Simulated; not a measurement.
# Si2ThPt2, LDA with spin-orbit coupling: a self-consistent calculation at fixed positions

Program: an electronic-structure code (development build), plane waves with its own PAW datasets. The cell is a crystal's, with a point defect. It was generated, and needn't be a real material.

## Input

Lengths are in Å, energies in eV and positions fractional. Keys for the starting density, mixing and convergence are left out.

```yaml
crystal:
  lattice:
    - [0.006848, 4.328731, -0.003246]
    - [4.332422, 0.006848, -0.009041]
    - [2.180029, 2.171521, -4.988245]
  atoms:
    - { symbol: Si, position: [0.358189, 0.379045, 0.239893] }
    - { symbol: Si, position: [0.645356, 0.614412, 0.75083] }
    - { symbol: Th, position: [0.746887, 0.244764, 0.510208] }
    - { symbol: Pt, position: [0.265372, 0.755426, 0.497877] }
    - { symbol: Pt, position: [0.990857, 0.002276, 0.001463] }
kpoints:
  mp_grid: { grid: [5, 5, 4], shift: [0.0, 0.0, 0.5] }
magnetization:
  noncollinear: true
  spin_orbit: true
scf:
  occupations: { method: methfessel_paxton, width: 0.1178 }
hamiltonian:
  pseudopotentials: { kind: paw_fr }
  xc: lda
basis:
  ecutwfc: 420
```

## Result

- Free energy: -38713.4897 eV per cell, -7742.6979 eV per atom (its zero depends on the PAW datasets)
- Energy extrapolated to zero smearing: -38713.4893 eV per cell
- Valence electrons: 56
- k-points at the start of the run: 50
- Spin: spinor wavefunctions, with every site's spin moment under 0.01 μB

Electrons near each atom are the smooth valence density's integral over a sphere (radii in Å: Si 1.40, Th 1.40, Pt 1.40). The spheres may overlap, only waves up to 11 Å⁻¹ are summed, and the values aren't ionic charges.

| Atom | Electrons |
|---|---|
| Si 1 | 3.77 |
| Si 2 | 3.92 |
| Th 3 | 9.07 |
| Pt 4 | 17.19 |
| Pt 5 | 16.67 |

Long-wave Fourier components of the smooth valence density, as its integral over the cell times exp(-iG·r), in electrons:

| h k l | d, Å | Re | Im |
|---|---|---|---|
| 0 0 1 | 4.982 | -7.55 | 0.18 |
| 0 1 1 | 3.979 | 10.6 | -7.66 |
| 1 0 1 | 3.972 | 11.0 | 7.73 |
| 1 0 0 | 3.968 | 9.57 | -6.36 |
| 0 1 0 | 3.967 | 11.1 | 6.95 |
| 1 1 1 | 3.067 | -1.67 | 1.86 |
| 1 -1 0 | 3.057 | -1.76 | 1.49 |
| 0 1 2 | 2.641 | 10.3 | 6.40 |
| 1 0 2 | 2.637 | 9.99 | -6.16 |
| 1 0 -1 | 2.633 | 11.8 | 7.18 |
| 0 1 -1 | 2.631 | 9.69 | -6.63 |
| 1 1 2 | 2.616 | 21.6 | -0.93 |
| 1 -1 -1 | 2.608 | 21.1 | 0.20 |
| 1 1 0 | 2.607 | 21.1 | -0.69 |

This state isn't known to be the ground state.
